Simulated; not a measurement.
# H2Ir2Zr2, r2SCAN with spin-orbit coupling: a self-consistent calculation at fixed positions

Program: an electronic-structure code (development build), plane waves with its own PAW datasets. The cell is a known structure type with other elements put in, then strained and with its atoms displaced. It was generated, and needn't be a real material.

## Input

Lengths are in Å, energies in eV and positions fractional. Keys for the starting density, mixing and convergence are left out.

```yaml
crystal:
  lattice:
    - [3.476117, -0.01079, -0.000469]
    - [1.754584, -5.236463, -0.050495]
    - [0.000565, -0.039602, -4.095234]
  atoms:
    - { symbol: H, position: [0.219734, 0.572897, 0.74401] }
    - { symbol: H, position: [0.783346, 0.429443, 0.251053] }
    - { symbol: Ir, position: [0.582617, 0.854428, 0.746544] }
    - { symbol: Ir, position: [0.427431, 0.138024, 0.251542] }
    - { symbol: Zr, position: [0.875322, 0.276072, 0.745234] }
    - { symbol: Zr, position: [0.121815, 0.729491, 0.252623] }
kpoints:
  mp_grid: { grid: [6, 4, 5], shift: [0.5, 0.5, 0.5] }
magnetization:
  noncollinear: true
  spin_orbit: true
scf:
  occupations: { method: fermi_dirac }
hamiltonian:
  pseudopotentials: { kind: paw_fr }
  xc: r2scan
basis:
  ecutwfc: 500
```

## Result

- Free energy: -32262.6273 eV per cell, -5377.1045 eV per atom (its zero depends on the PAW datasets)
- Energy extrapolated to zero smearing: -32262.5867 eV per cell
- Valence electrons: 60
- k-points at the start of the run: 60
- Spin: spinor wavefunctions, with every site's spin moment under 0.01 μB

Electrons near each atom are the smooth valence density's integral over a sphere (radii in Å: H 0.66, Ir 1.40, Zr 1.40). The spheres may overlap, only waves up to 11 Å⁻¹ are summed, and the values aren't ionic charges.

| Atom | Electrons |
|---|---|
| H 1 | 0.65 |
| H 2 | 0.65 |
| Ir 3 | 16.40 |
| Ir 4 | 16.40 |
| Zr 5 | 10.17 |
| Zr 6 | 10.21 |

Long-wave Fourier components of the smooth valence density, as its integral over the cell times exp(-iG·r), in electrons:

| h k l | d, Å | Re | Im |
|---|---|---|---|
| 0 1 0 | 5.230 | 13.6 | 0.48 |
| 0 0 1 | 4.095 | -0.81 | -0.01 |
| 1 1 0 | 3.305 | -12.1 | 0.09 |
| 1 0 0 | 3.292 | -9.59 | 0.70 |
| 0 1 1 | 3.255 | -4.67 | -0.65 |
| 0 1 -1 | 3.194 | 4.39 | 0.58 |
| 0 2 0 | 2.615 | -12.3 | 0.16 |
| 1 1 1 | 2.580 | 13.4 | -0.03 |
| 1 0 -1 | 2.573 | 13.5 | -0.26 |
| 1 1 -1 | 2.564 | -13.1 | 0.17 |
| 1 0 1 | 2.558 | -13.3 | 0.09 |
| 1 2 0 | 2.470 | -13.1 | 0.17 |
| 1 -1 0 | 2.454 | -10.8 | -0.03 |
| 0 2 1 | 2.224 | -14.5 | -0.66 |

This state isn't known to be the ground state.
